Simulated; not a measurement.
# Ni2K2Br6, r2SCAN: a self-consistent calculation at fixed positions

Program: an electronic-structure code (development build), plane waves with its own PAW datasets. The cell is a known structure type with other elements put in, at an estimated volume. It was generated, and needn't be a real material.

## Input

Lengths are in Å, energies in eV and positions fractional. Keys for the starting density, mixing and convergence are left out.

```yaml
crystal:
  lattice:
    - [3.609454, 6.251754, 0.0]
    - [-3.609454, 6.251754, 0.0]
    - [0.0, 0.0, 6.166067]
  atoms:
    - { symbol: Ni, position: [0.0, 0.0, 0.0] }
    - { symbol: Ni, position: [0.0, 0.0, 0.5] }
    - { symbol: K, position: [0.3333, 0.3334, 0.75] }
    - { symbol: K, position: [0.6666, 0.6667, 0.25] }
    - { symbol: Br, position: [0.157, 0.686, 0.25] }
    - { symbol: Br, position: [0.314, 0.843, 0.75] }
    - { symbol: Br, position: [0.157, 0.157, 0.25] }
    - { symbol: Br, position: [0.843, 0.314, 0.75] }
    - { symbol: Br, position: [0.686, 0.157, 0.25] }
    - { symbol: Br, position: [0.843, 0.843, 0.75] }
kpoints:
  mp_grid: { grid: [3, 3, 3], shift: [0.0, 0.0, 0.0] }
magnetization:
  spin_polarized: false
scf:
  occupations: { method: fermi_dirac }
  lower_state_search: "off"
hamiltonian:
  pseudopotentials: { kind: paw }
  xc: r2scan
basis:
  ecutwfc: 500
```

## Result

- Free energy: -31542.4570 eV per cell, -3154.2457 eV per atom (its zero depends on the PAW datasets)
- Energy extrapolated to zero smearing: -31542.2743 eV per cell
- Valence electrons: 96
- k-points at the start of the run: 8
- Spin: not polarised

Electrons near each atom are the smooth valence density's integral over a sphere (radii in Å: Ni 1.38, K 1.40, Br 1.40). The spheres may overlap, only waves up to 11 Å⁻¹ are summed, and the values aren't ionic charges.

| Atom | Electrons |
|---|---|
| Ni 1 | 17.48 |
| Ni 2 | 17.48 |
| K 3 | 7.78 |
| K 4 | 7.78 |
| Br 5 | 6.15 |
| Br 6 | 6.15 |
| Br 7 | 6.15 |
| Br 8 | 6.15 |
| Br 9 | 6.15 |
| Br 10 | 6.15 |

Long-wave Fourier components of the smooth valence density, as its integral over the cell times exp(-iG·r), in electrons:

| h k l | d, Å | Re | Im |
|---|---|---|---|
| 0 1 0 | 6.252 | 34.0 | 0.00 |
| 1 0 0 | 6.252 | 34.0 | 0.00 |
| 1 1 0 | 6.252 | 34.0 | 0.00 |
| 0 1 1 | 4.390 | 4.26 | 0.00 |
| 0 1 -1 | 4.390 | -4.26 | 0.00 |
| 1 0 1 | 4.390 | 4.26 | 0.00 |
| 1 0 -1 | 4.390 | -4.26 | 0.00 |
| 1 1 1 | 4.390 | -4.26 | 0.00 |
| 1 1 -1 | 4.390 | 4.26 | 0.00 |
| 1 -1 0 | 3.610 | 33.2 | 0.01 |
| 1 2 0 | 3.610 | 33.2 | 0.00 |
| 2 1 0 | 3.610 | 33.2 | 0.00 |
| 0 2 0 | 3.126 | 13.3 | 0.00 |
| 2 0 0 | 3.126 | 13.3 | 0.00 |

This state isn't known to be the ground state.
